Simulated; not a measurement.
# Ge8Er4Ir4, PBE: a self-consistent calculation at fixed positions

Program: an electronic-structure code (development build), plane waves with its own PAW datasets. The cell matches entry 1526089 of the Crystallography Open Database, at 0.991 times its volume per atom.

## Input

Lengths are in Å, energies in eV and positions fractional. Keys for the starting density, mixing and convergence are left out.

```yaml
crystal:
  lattice:
    - [0.0, 0.0, 8.827005]
    - [4.193176, 0.0, 0.0]
    - [2.096588, 7.893859, -4.413502]
  atoms:
    - { symbol: Ge, position: [0.588, 0.412, 0.176] }
    - { symbol: Ge, position: [0.412, 0.588, 0.824] }
    - { symbol: Er, position: [0.7171, 0.7829, 0.4342] }
    - { symbol: Er, position: [0.2829, 0.2171, 0.5658] }
    - { symbol: Ge, position: [0.6412, 0.2064, 0.5872] }
    - { symbol: Ge, position: [0.054, 0.7936, 0.4128] }
    - { symbol: Ge, position: [0.3588, 0.7936, 0.4128] }
    - { symbol: Ge, position: [0.946, 0.2064, 0.5872] }
    - { symbol: Ir, position: [0.3905, 0.3566, 0.2868] }
    - { symbol: Ir, position: [0.1037, 0.6434, 0.7132] }
    - { symbol: Ir, position: [0.6095, 0.6434, 0.7132] }
    - { symbol: Ir, position: [0.8963, 0.3566, 0.2868] }
    - { symbol: Ge, position: [0.0707, 0.4293, 0.1414] }
    - { symbol: Ge, position: [0.9293, 0.5707, 0.8586] }
    - { symbol: Er, position: [0.268, 0.0, 0.0] }
    - { symbol: Er, position: [0.732, 0.0, 0.0] }
kpoints:
  mp_grid: { grid: [3, 5, 3], shift: [0.0, 0.5, 0.5] }
magnetization:
  spin_polarized: false
scf:
  occupations: { method: fermi_dirac }
  lower_state_search: "off"
hamiltonian:
  pseudopotentials: { kind: paw }
  xc: pbe
basis:
  ecutwfc: 420
```

## Result

- Free energy: -130455.5803 eV per cell, -8153.4738 eV per atom (its zero depends on the PAW datasets)
- Energy extrapolated to zero smearing: -130454.4621 eV per cell
- Valence electrons: 268
- k-points at the start of the run: 16
- Spin: not polarised

Electrons near each atom are the smooth valence density's integral over a sphere (radii in Å: Ge 1.40, Er 1.40, Ir 1.40). The spheres may overlap, only waves up to 11 Å⁻¹ are summed, and the values aren't ionic charges.

| Atom | Electrons |
|---|---|
| Ge 1 | 13.32 |
| Ge 2 | 13.32 |
| Er 3 | 20.23 |
| Er 4 | 20.23 |
| Ge 5 | 13.38 |
| Ge 6 | 13.38 |
| Ge 7 | 13.38 |
| Ge 8 | 13.38 |
| Ir 9 | 16.31 |
| Ir 10 | 16.31 |
| Ir 11 | 16.31 |
| Ir 12 | 16.31 |
| Ge 13 | 13.28 |
| Ge 14 | 13.28 |
| Er 15 | 19.94 |
| Er 16 | 19.94 |

Long-wave Fourier components of the smooth valence density, as its integral over the cell times exp(-iG·r), in electrons:

| h k l | d, Å | Re | Im |
|---|---|---|---|
| 0 0 1 | 7.894 | -27.5 | 0.00 |
| 1 0 0 | 7.705 | -2.78 | 0.00 |
| 1 0 -1 | 7.705 | -2.78 | 0.00 |
| 1 0 1 | 4.520 | 3.82 | 0.00 |
| 1 0 -2 | 4.520 | 3.82 | 0.00 |
| 2 0 -1 | 4.413 | -21.1 | 0.00 |
| 0 1 0 | 4.053 | -17.3 | 0.00 |
| 0 1 1 | 4.053 | -17.3 | 0.00 |
| 0 0 2 | 3.947 | 14.8 | 0.00 |
| 2 0 0 | 3.852 | -15.9 | 0.00 |
| 2 0 -2 | 3.852 | -15.9 | 0.00 |
| 1 1 0 | 3.788 | -12.8 | 0.00 |
| 1 -1 -1 | 3.788 | -12.8 | 0.00 |
| 1 1 1 | 3.415 | 1.30 | 0.00 |

This state isn't known to be the ground state.
